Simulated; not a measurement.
# Y2Ag2Na2, a composed functional: a self-consistent calculation at fixed positions

Program: an electronic-structure code (development build), plane waves with its own PAW datasets. The cell is a known structure type with other elements put in, at an estimated volume. It was generated, and needn't be a real material.

## Input

Lengths are in Å, energies in eV and positions fractional. Keys for the starting density, mixing and convergence are left out.

```yaml
crystal:
  lattice:
    - [4.494542, 0.0, 0.0]
    - [-2.247271, 3.89239, 0.0]
    - [0.0, 0.0, 8.348413]
  atoms:
    - { symbol: "Y", position: [0.3333, 0.6667, 0.75] }
    - { symbol: "Y", position: [0.6666, 0.3333, 0.25] }
    - { symbol: Ag, position: [0.3333, 0.6667, 0.25] }
    - { symbol: Ag, position: [0.6666, 0.3333, 0.75] }
    - { symbol: Na, position: [0.0, 0.0, 0.0] }
    - { symbol: Na, position: [0.0, 0.0, 0.5] }
kpoints:
  mp_grid: { grid: [5, 5, 2], shift: [0.0, 0.0, 0.0] }
magnetization:
  spin_polarized: false
scf:
  occupations: { method: fermi_dirac }
  lower_state_search: "off"
hamiltonian:
  pseudopotentials: { kind: paw }
  xc: { exchange: { slater: 0.67, b88: 0.33 }, correlation: pbe }
basis:
  ecutwfc: 420
```

## Result

- Free energy: -25383.5481 eV per cell, -4230.5914 eV per atom (its zero depends on the PAW datasets)
- Energy extrapolated to zero smearing: -25383.4428 eV per cell
- Valence electrons: 78
- k-points at the start of the run: 18
- Spin: not polarised

Electrons near each atom are the smooth valence density's integral over a sphere (radii in Å: Y 1.40, Ag 1.40, Na 1.40). The spheres may overlap, only waves up to 11 Å⁻¹ are summed, and the values aren't ionic charges.

| Atom | Electrons |
|---|---|
| Y 1 | 9.03 |
| Y 2 | 9.03 |
| Ag 3 | 18.30 |
| Ag 4 | 18.30 |
| Na 5 | 8.40 |
| Na 6 | 8.40 |

Long-wave Fourier components of the smooth valence density, as its integral over the cell times exp(-iG·r), in electrons:

| h k l | d, Å | Re | Im |
|---|---|---|---|
| 0 0 2 | 4.174 | -29.6 | 0.00 |
| 0 1 0 | 3.892 | -6.75 | 0.00 |
| 1 0 0 | 3.892 | -6.76 | -0.01 |
| 1 -1 0 | 3.892 | -6.76 | -0.01 |
| 0 1 1 | 3.528 | 13.6 | 0.00 |
| 0 1 -1 | 3.528 | -13.6 | 0.00 |
| 1 0 1 | 3.528 | -13.6 | 0.00 |
| 1 0 -1 | 3.528 | 13.6 | 0.00 |
| 1 -1 1 | 3.528 | 13.6 | 0.00 |
| 1 -1 -1 | 3.528 | -13.6 | 0.00 |
| 0 1 2 | 2.847 | 29.9 | 0.00 |
| 0 1 -2 | 2.847 | 29.9 | 0.00 |
| 1 0 2 | 2.847 | 29.9 | 0.01 |
| 1 0 -2 | 2.847 | 29.9 | 0.01 |

This state isn't known to be the ground state.
